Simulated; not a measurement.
# MoCs2Br6, PBE +U with spin-orbit coupling: a self-consistent calculation at fixed positions

Program: an electronic-structure code (development build), plane waves with its own PAW datasets. The cell is a known structure type with other elements put in, at an estimated volume. It was generated, and needn't be a real material.

## Input

Lengths are in Å, energies in eV and positions fractional. Keys for the starting density, mixing and convergence are left out.

```yaml
crystal:
  lattice:
    - [0.0, 5.65359481, 5.65359481]
    - [5.65359481, 0.0, 5.65359481]
    - [5.65359481, 5.65359481, 0.0]
  atoms:
    - { symbol: Mo, position: [0.0, 0.0, 0.0] }
    - { symbol: Cs, position: [0.25, 0.25, 0.25] }
    - { symbol: Cs, position: [0.75, 0.75, 0.75] }
    - { symbol: Br, position: [0.774728319, 0.225271681, 0.225271681] }
    - { symbol: Br, position: [0.225271681, 0.774728319, 0.774728319] }
    - { symbol: Br, position: [0.225271681, 0.774728319, 0.225271681] }
    - { symbol: Br, position: [0.774728319, 0.225271681, 0.774728319] }
    - { symbol: Br, position: [0.225271681, 0.225271681, 0.774728319] }
    - { symbol: Br, position: [0.774728319, 0.774728319, 0.225271681] }
kpoints:
  mp_grid: { grid: [3, 3, 3], shift: [0.0, 0.0, 0.0] }
magnetization:
  noncollinear: true
  spin_orbit: true
scf:
  occupations: { method: fermi_dirac, width: 0.0577 }
hamiltonian:
  pseudopotentials: { kind: paw_fr }
  xc: pbe
  hubbard:
    projectors: all-electron-ortho-atomic
    sites: [{ species: Mo, l: d, u_eff: 2.15 }]
basis:
  ecutwfc: 420
```

## Result

- Free energy: -33016.4786 eV per cell, -3668.4976 eV per atom (its zero depends on the PAW datasets)
- Energy extrapolated to zero smearing: -33016.4783 eV per cell
- Valence electrons: 74
- k-points at the start of the run: 14 (the crystal's symmetry wasn't imposed)
- Spin: spinor wavefunctions, with every site's spin moment under 0.01 μB

Electrons near each atom are the smooth valence density's integral over a sphere (radii in Å: Mo 1.40, Cs 1.40, Br 1.40). The spheres may overlap, only waves up to 11 Å⁻¹ are summed, and the values aren't ionic charges.

| Atom | Electrons |
|---|---|
| Mo 1 | 12.41 |
| Cs 2 | 6.67 |
| Cs 3 | 6.67 |
| Br 4 | 6.10 |
| Br 5 | 6.10 |
| Br 6 | 6.10 |
| Br 7 | 6.10 |
| Br 8 | 6.09 |
| Br 9 | 6.09 |

Eigenvalues of the Hubbard occupation matrices (spin and orbital together):

- Mo 1 4d: 0.24 0.24 0.25 0.25 0.43 0.43 0.44 0.44 0.98 0.98

Long-wave Fourier components of the smooth valence density, as its integral over the cell times exp(-iG·r), in electrons:

| h k l | d, Å | Re | Im |
|---|---|---|---|
| 0 1 0 | 6.528 | 17.4 | 0.00 |
| 1 0 0 | 6.528 | 17.4 | 0.00 |
| 0 0 1 | 6.528 | 17.4 | 0.00 |
| 1 1 1 | 6.528 | 17.4 | 0.00 |
| 0 1 1 | 5.654 | 10.4 | 0.00 |
| 1 0 1 | 5.654 | 10.4 | 0.00 |
| 1 1 0 | 5.654 | 10.4 | 0.00 |
| 0 1 -1 | 3.998 | 11.1 | 0.00 |
| 1 0 -1 | 3.998 | 11.1 | 0.00 |
| 1 1 2 | 3.998 | 11.0 | 0.00 |
| 1 2 1 | 3.998 | 11.1 | 0.00 |
| 1 -1 0 | 3.998 | 11.1 | 0.00 |
| 2 1 1 | 3.998 | 11.1 | 0.00 |
| 0 2 1 | 3.409 | 7.49 | 0.00 |

A later search on this cell and these settings reached a state 76 meV per atom lower, so the state above isn't the ground state.
